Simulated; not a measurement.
# WS2Li, a composed functional: a self-consistent calculation at fixed positions

Program: an electronic-structure code (development build), plane waves with its own PAW datasets. The cell is a known structure type with other elements put in, at an estimated volume. It was generated, and needn't be a real material.

## Input

Lengths are in Å, energies in eV and positions fractional. Keys for the starting density, mixing and convergence are left out.

```yaml
crystal:
  lattice:
    - [1.719639, 2.978501, 0.0]
    - [-1.719639, 2.978501, 0.0]
    - [0.0, 0.0, 6.15262]
  atoms:
    - { symbol: W, position: [0.0, 0.0, 0.0], spin: 1.0 }
    - { symbol: S, position: [0.33333, 0.33334, 0.238] }
    - { symbol: S, position: [0.66667, 0.66666, 0.762] }
    - { symbol: Li, position: [0.0, 0.0, 0.5] }
kpoints:
  mp_grid: { grid: [6, 6, 3], shift: [0, 0, 0] }
magnetization:
  spin_polarized: true
scf:
  occupations: { method: fermi_dirac }
hamiltonian:
  pseudopotentials: { kind: paw }
  xc:
    exchange: pbe
    correlation: pbe
    exx: { coeff: 0.172, omega: 0.128 }
basis:
  ecutwfc: 420
```

## Result

- Free energy: -12397.6746 eV per cell, -3099.4186 eV per atom (its zero depends on the PAW datasets)
- Energy extrapolated to zero smearing: -12397.6553 eV per cell
- Valence electrons: 29
- k-points at the start of the run: 17
- Spin: collinear, with every site's spin moment under 0.01 μB

Electrons near each atom are the smooth valence density's integral over a sphere (radii in Å: W 1.40, S 1.32, Li 1.40). The spheres may overlap, only waves up to 11 Å⁻¹ are summed, and the values aren't ionic charges.

| Atom | Electrons |
|---|---|
| W 1 | 12.44 |
| S 2 | 5.59 |
| S 3 | 5.59 |
| Li 4 | 2.85 |

Long-wave Fourier components of the smooth valence density, as its integral over the cell times exp(-iG·r), in electrons:

| h k l | d, Å | Re | Im |
|---|---|---|---|
| 0 0 1 | 6.153 | 9.96 | 0.00 |
| 0 0 2 | 3.076 | 3.82 | 0.00 |
| 1 0 0 | 2.978 | 6.50 | 0.00 |
| 0 1 0 | 2.978 | 6.50 | 0.00 |
| 1 1 0 | 2.978 | 6.50 | 0.00 |
| 1 0 1 | 2.681 | 0.79 | 0.00 |
| 1 0 -1 | 2.681 | 8.09 | 0.00 |
| 0 1 1 | 2.681 | 0.79 | 0.00 |
| 0 1 -1 | 2.681 | 8.09 | 0.00 |
| 1 1 1 | 2.681 | 8.09 | 0.00 |
| 1 1 -1 | 2.681 | 0.79 | 0.00 |
| 1 0 2 | 2.140 | 6.73 | 0.00 |
| 1 0 -2 | 2.140 | 7.20 | 0.00 |
| 0 1 2 | 2.140 | 6.73 | 0.00 |

This state isn't known to be the ground state.
